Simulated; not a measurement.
# Mn2Br6Rb2, a composed functional: a self-consistent calculation at fixed positions

Program: an electronic-structure code (development build), plane waves with its own PAW datasets. The cell is a known structure type with other elements put in, then strained and with its atoms displaced. It was generated, and needn't be a real material.

## Input

Lengths are in Å, energies in eV and positions fractional. Keys for the starting density, mixing and convergence are left out.

```yaml
crystal:
  lattice:
    - [3.8163, 6.328484, -0.07049]
    - [-3.77715, 6.30588, 0.073814]
    - [-0.123486, 0.001642, 6.468261]
  atoms:
    - { symbol: Mn, position: [0.005885, 0.987731, 0.986704] }
    - { symbol: Mn, position: [0.999709, 0.98386, 0.499693] }
    - { symbol: Br, position: [0.149396, 0.143768, 0.278555] }
    - { symbol: Br, position: [0.839418, 0.324315, 0.759965] }
    - { symbol: Br, position: [0.682167, 0.147719, 0.262991] }
    - { symbol: Br, position: [0.849456, 0.854589, 0.743038] }
    - { symbol: Br, position: [0.14638, 0.698936, 0.262765] }
    - { symbol: Br, position: [0.309108, 0.845927, 0.753697] }
    - { symbol: Rb, position: [0.329063, 0.346222, 0.757303] }
    - { symbol: Rb, position: [0.670158, 0.680829, 0.251485] }
kpoints:
  mp_grid: { grid: [3, 3, 3], shift: [0.5, 0.5, 0.5] }
magnetization:
  spin_polarized: false
scf:
  occupations: { method: fermi_dirac, width: 0.0361 }
  lower_state_search: "off"
hamiltonian:
  pseudopotentials: { kind: paw }
  xc: { exchange: r2scan, correlation: pbe }
basis:
  ecutwfc: 500
```

## Result

- Free energy: -31126.3392 eV per cell, -3112.6339 eV per atom (its zero depends on the PAW datasets)
- Energy extrapolated to zero smearing: -31126.3172 eV per cell
- Valence electrons: 90
- k-points at the start of the run: 14
- Spin: not polarised

Electrons near each atom are the smooth valence density's integral over a sphere (radii in Å: Mn 1.40, Br 1.40, Rb 1.40). The spheres may overlap, only waves up to 11 Å⁻¹ are summed, and the values aren't ionic charges.

| Atom | Electrons |
|---|---|
| Mn 1 | 14.22 |
| Mn 2 | 14.43 |
| Br 3 | 6.19 |
| Br 4 | 6.13 |
| Br 5 | 6.15 |
| Br 6 | 6.26 |
| Br 7 | 6.21 |
| Br 8 | 6.18 |
| Rb 9 | 7.44 |
| Rb 10 | 7.45 |

Long-wave Fourier components of the smooth valence density, as its integral over the cell times exp(-iG·r), in electrons:

| h k l | d, Å | Re | Im |
|---|---|---|---|
| 1 0 0 | 6.523 | 29.3 | -0.27 |
| 0 1 0 | 6.488 | 29.5 | 3.47 |
| 0 0 1 | 6.465 | -1.54 | 1.20 |
| 1 1 0 | 6.317 | 28.6 | 2.61 |
| 1 0 -1 | 4.668 | -4.75 | -1.12 |
| 0 1 1 | 4.657 | 2.94 | -1.03 |
| 1 1 1 | 4.520 | -3.15 | 1.08 |
| 1 0 1 | 4.519 | 3.22 | 0.83 |
| 1 1 -1 | 4.517 | 3.22 | -2.89 |
| 0 1 -1 | 4.506 | -4.93 | 0.41 |
| 1 -1 0 | 3.795 | 25.9 | -2.62 |
| 2 1 0 | 3.692 | 25.8 | -0.14 |
| 1 2 0 | 3.673 | 25.5 | 3.22 |
| 1 -1 -1 | 3.328 | -0.20 | -0.84 |

This state isn't known to be the ground state.
